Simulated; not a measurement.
# Rb2MoCl4, r2SCAN with spin-orbit coupling: a self-consistent calculation at fixed positions

Program: an electronic-structure code (development build), plane waves with its own PAW datasets. The cell is a known structure type with other elements put in, at an estimated volume. It was generated, and needn't be a real material.

## Input

Lengths are in Å, energies in eV and positions fractional. Keys for the starting density, mixing and convergence are left out.

```yaml
crystal:
  lattice:
    - [0.0, 5.152581, 0.0]
    - [5.152581, 0.0, 0.0]
    - [2.57629, 2.57629, -7.900724]
  atoms:
    - { symbol: Rb, position: [0.362, 0.362, 0.276] }
    - { symbol: Rb, position: [0.638, 0.638, 0.724] }
    - { symbol: Mo, position: [0.0, 0.0, 0.0], spin: 2, spin_axis: [0.29611, 0.29611, -0.90809] }
    - { symbol: Cl, position: [0.6544, 0.1544, 0.6912] }
    - { symbol: Cl, position: [0.1544, 0.6544, 0.6912] }
    - { symbol: Cl, position: [0.3456, 0.8456, 0.3088] }
    - { symbol: Cl, position: [0.8456, 0.3456, 0.3088] }
kpoints:
  mp_grid: { grid: [4, 4, 3], shift: [0.5, 0.5, 0.5] }
magnetization:
  noncollinear: true
  spin_orbit: true
scf:
  occupations: { method: cold, width: 0.0474 }
hamiltonian:
  pseudopotentials: { kind: paw_fr }
  xc: r2scan
basis:
  ecutwfc: 500
```

## Result

- Free energy: -15842.5192 eV per cell, -2263.2170 eV per atom (its zero depends on the PAW datasets)
- Energy extrapolated to zero smearing: -15842.5198 eV per cell
- Valence electrons: 60
- k-points at the start of the run: 16
- Spin: spinor wavefunctions
- Total spin moment of the cell: about (1.2, 1.2, -3.6) μB

Electrons near each atom are the smooth valence density's integral over a sphere (radii in Å: Rb 1.40, Mo 1.40, Cl 1.28). The spheres may overlap, only waves up to 11 Å⁻¹ are summed, and the values aren't ionic charges. The spin moments are the program's own, under a smooth weight round each atom that overlaps its neighbours', so an atom can show some of a neighbour's spin and they needn't add up to the total.

| Atom | Electrons | Spin moment (x, y, z), μB |
|---|---|---|
| Rb 1 | 7.74 | -0.01, -0.01, 0.03 |
| Rb 2 | 7.74 | -0.01, -0.01, 0.03 |
| Mo 3 | 11.99 | 0.91, 0.91, -2.79 |
| Cl 4 | 6.25 | -0.03, -0.03, 0.11 |
| Cl 5 | 6.25 | -0.03, -0.03, 0.11 |
| Cl 6 | 6.25 | -0.03, -0.03, 0.11 |
| Cl 7 | 6.25 | -0.03, -0.03, 0.11 |

Long-wave Fourier components of the smooth valence density, as its integral over the cell times exp(-iG·r), in electrons:

| h k l | d, Å | Re | Im |
|---|---|---|---|
| 0 0 1 | 7.901 | 0.52 | 0.00 |
| 0 1 0 | 4.899 | 2.38 | 0.00 |
| 1 0 0 | 4.899 | 2.38 | 0.00 |
| 0 1 1 | 4.899 | 2.38 | 0.00 |
| 1 0 1 | 4.899 | 2.38 | 0.00 |
| 0 0 2 | 3.950 | -15.6 | 0.00 |
| 0 1 -1 | 3.683 | 18.2 | 0.00 |
| 1 0 -1 | 3.683 | 18.2 | 0.00 |
| 0 1 2 | 3.683 | 18.2 | 0.00 |
| 1 0 2 | 3.683 | 18.2 | 0.00 |
| 1 -1 0 | 3.643 | 1.51 | 0.00 |
| 1 1 1 | 3.643 | 1.52 | 0.00 |
| 1 1 0 | 3.309 | 12.6 | 0.00 |
| 1 -1 1 | 3.309 | 12.6 | 0.00 |

This state isn't known to be the ground state.
